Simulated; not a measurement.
# Ni4Si4, PBE: a self-consistent calculation at fixed positions

Program: an electronic-structure code (development build), plane waves with its own PAW datasets. The cell is a known structure type with other elements put in, at an estimated volume. It was generated, and needn't be a real material.

## Input

Lengths are in Å, energies in eV and positions fractional. Keys for the starting density, mixing and convergence are left out.

```yaml
crystal:
  lattice:
    - [4.516364, 0.0, 0.0]
    - [0.0, 5.997795, 0.0]
    - [0.0, 0.0, 3.474214]
  atoms:
    - { symbol: Ni, position: [0.125, 0.18, 0.25] }
    - { symbol: Ni, position: [0.875, 0.82, 0.75] }
    - { symbol: Ni, position: [0.625, 0.32, 0.75] }
    - { symbol: Ni, position: [0.375, 0.68, 0.25] }
    - { symbol: Si, position: [0.64, 0.037, 0.25] }
    - { symbol: Si, position: [0.36, 0.963, 0.75] }
    - { symbol: Si, position: [0.14, 0.463, 0.75] }
    - { symbol: Si, position: [0.86, 0.537, 0.25] }
kpoints:
  mp_grid: { grid: [4, 3, 5], shift: [0.0, 0.5, 0.0] }
magnetization:
  spin_polarized: false
scf:
  occupations: { method: fermi_dirac }
  lower_state_search: "off"
hamiltonian:
  pseudopotentials: { kind: paw }
  xc: pbe
basis:
  ecutwfc: 420
```

## Result

- Free energy: -25902.6422 eV per cell, -3237.8303 eV per atom (its zero depends on the PAW datasets)
- Energy extrapolated to zero smearing: -25902.5895 eV per cell
- Valence electrons: 88
- k-points at the start of the run: 18
- Spin: not polarised

Electrons near each atom are the smooth valence density's integral over a sphere (radii in Å: Ni 1.38, Si 1.40). The spheres may overlap, only waves up to 11 Å⁻¹ are summed, and the values aren't ionic charges.

| Atom | Electrons |
|---|---|
| Ni 1 | 17.97 |
| Ni 2 | 17.97 |
| Ni 3 | 17.97 |
| Ni 4 | 17.97 |
| Si 5 | 4.13 |
| Si 6 | 4.13 |
| Si 7 | 4.13 |
| Si 8 | 4.13 |

Long-wave Fourier components of the smooth valence density, as its integral over the cell times exp(-iG·r), in electrons:

| h k l | d, Å | Re | Im |
|---|---|---|---|
| 1 1 0 | 3.608 | 13.6 | 0.00 |
| 1 -1 0 | 3.608 | 13.6 | 0.00 |
| 0 2 0 | 2.999 | -30.8 | 0.00 |
| 1 0 1 | 2.754 | -34.4 | 0.00 |
| 1 0 -1 | 2.754 | 34.4 | 0.00 |
| 1 1 1 | 2.503 | -31.3 | 0.00 |
| 1 1 -1 | 2.503 | 31.3 | 0.00 |
| 1 -1 1 | 2.503 | 31.3 | 0.00 |
| 1 -1 -1 | 2.503 | -31.3 | 0.00 |
| 1 2 0 | 2.498 | -26.1 | 0.00 |
| 1 -2 0 | 2.498 | 26.1 | 0.00 |
| 0 2 1 | 2.270 | -36.1 | 0.00 |
| 0 2 -1 | 2.270 | 36.1 | 0.00 |
| 2 0 0 | 2.258 | 0.09 | 0.00 |

This state isn't known to be the ground state.
